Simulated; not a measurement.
# SmSe, r2SCAN: a self-consistent calculation at fixed positions

Program: an electronic-structure code (development build), plane waves with its own PAW datasets. The cell is a known structure type with other elements put in, then strained and with its atoms displaced. It was generated, and needn't be a real material.

## Input

Lengths are in Å, energies in eV and positions fractional. Keys for the starting density, mixing and convergence are left out.

```yaml
crystal:
  lattice:
    - [-0.016204, 2.886253, 2.851669]
    - [2.993902, -0.085253, 2.920717]
    - [2.885926, 2.847325, 0.022724]
  atoms:
    - { symbol: Sm, position: [0.978244, 0.99348, 0.992042] }
    - { symbol: Se, position: [0.487292, 0.498008, 0.515703] }
kpoints:
  mp_grid: { grid: [5, 5, 6], shift: [0.0, 0.0, 0.0] }
magnetization:
  spin_polarized: false
scf:
  occupations: { method: tetrahedron }
hamiltonian:
  pseudopotentials: { kind: paw }
  xc: r2scan
basis:
  ecutwfc: 500
```

## Result

- Free energy: -13735.6658 eV per cell, -6867.8329 eV per atom (its zero depends on the PAW datasets)
- Valence electrons: 32
- k-points at the start of the run: 76
- Spin: not polarised

Electrons near each atom are the smooth valence density's integral over a sphere (radii in Å: Sm 1.40, Se 1.40). The spheres may overlap, only waves up to 11 Å⁻¹ are summed, and the values aren't ionic charges.

| Atom | Electrons |
|---|---|
| Sm 1 | 13.78 |
| Se 2 | 15.30 |

Long-wave Fourier components of the smooth valence density, as the integral over the cell of the density times exp(-iG·r), in electrons:

| h k l | d, Å | Re | Im |
|---|---|---|---|
| 0 1 0 | 3.461 | -2.07 | 0.26 |
| 1 0 0 | 3.353 | -2.16 | 0.38 |
| 1 1 1 | 3.330 | -2.36 | 2.24 |
| 0 0 1 | 3.296 | -2.08 | 1.62 |
| 0 1 1 | 2.945 | 19.3 | -0.16 |
| 1 0 1 | 2.907 | 19.0 | 1.36 |
| 1 1 0 | 2.873 | 18.8 | 2.45 |
| 1 -1 0 | 2.114 | 13.8 | 1.08 |
| 1 2 1 | 2.089 | 13.4 | 1.52 |
| 0 1 -1 | 2.059 | 13.3 | 0.84 |
| 2 1 1 | 2.029 | 12.8 | 2.45 |
| 1 1 2 | 2.027 | 12.9 | 0.61 |
| 1 0 -1 | 2.026 | 13.0 | 1.85 |
| 0 2 1 | 1.809 | -2.71 | 1.07 |

This state isn't known to be the ground state. Spin polarisation was switched off, and a magnetic state may lie much lower.
